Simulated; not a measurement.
# YbBiAu, r2SCAN: a self-consistent calculation at fixed positions

Program: an electronic-structure code (development build), plane waves with its own PAW datasets. The cell is strained, with displaced atoms. It was generated, and needn't be a real material.

## Input

Lengths are in Å, energies in eV and positions fractional. Keys for the starting density, mixing and convergence are left out.

```yaml
crystal:
  lattice:
    - [0.000978, 3.288279, 3.292233]
    - [3.290948, -0.000389, 3.2936]
    - [3.291497, 3.290195, -0.000938]
  atoms:
    - { symbol: Yb, position: [0.230049, 0.275898, 0.23346] }
    - { symbol: Bi, position: [0.499434, 0.505472, 0.457211] }
    - { symbol: Au, position: [0.001087, 0.981382, 0.041813] }
kpoints:
  mp_grid: { grid: [5, 5, 5], shift: [0.0, 0.0, 0.0] }
magnetization:
  spin_polarized: false
scf:
  occupations: { method: fermi_dirac }
  lower_state_search: standard
hamiltonian:
  pseudopotentials: { kind: paw }
  xc: r2scan
basis:
  ecutwfc: 500
```

## Result

- Free energy: -39380.7534 eV per cell, -13126.9178 eV per atom (its zero depends on the PAW datasets)
- Energy extrapolated to zero smearing: -39380.7004 eV per cell
- Valence electrons: 58
- k-points at the start of the run: 63
- Spin: not polarised

Electrons near each atom are the smooth valence density's integral over a sphere (radii in Å: Yb 1.40, Bi 1.40, Au 1.40). The spheres may overlap, only waves up to 11 Å⁻¹ are summed, and the values aren't ionic charges.

| Atom | Electrons |
|---|---|
| Yb 1 | 22.39 |
| Bi 2 | 13.13 |
| Au 3 | 17.98 |

Long-wave Fourier components of the smooth valence density, as its integral over the cell times exp(-iG·r), in electrons:

| h k l | d, Å | Re | Im |
|---|---|---|---|
| 0 0 1 | 3.802 | 5.89 | -24.6 |
| 0 1 0 | 3.801 | 0.99 | -16.3 |
| 1 1 1 | 3.800 | 3.00 | 14.0 |
| 1 0 0 | 3.799 | 6.41 | -18.5 |
| 1 1 0 | 3.293 | 3.97 | 1.78 |
| 0 1 1 | 3.291 | 3.70 | 1.21 |
| 1 0 1 | 3.289 | 3.71 | -5.00 |
| 0 1 -1 | 2.328 | 26.9 | -2.02 |
| 1 2 1 | 2.328 | 28.1 | -0.49 |
| 1 0 -1 | 2.328 | 27.8 | 1.07 |
| 1 1 2 | 2.327 | 26.6 | 1.48 |
| 2 1 1 | 2.327 | 27.7 | 2.55 |
| 1 -1 0 | 2.326 | 27.6 | 3.01 |
| 1 1 -1 | 1.986 | 0.75 | -7.87 |

This state isn't known to be the ground state.
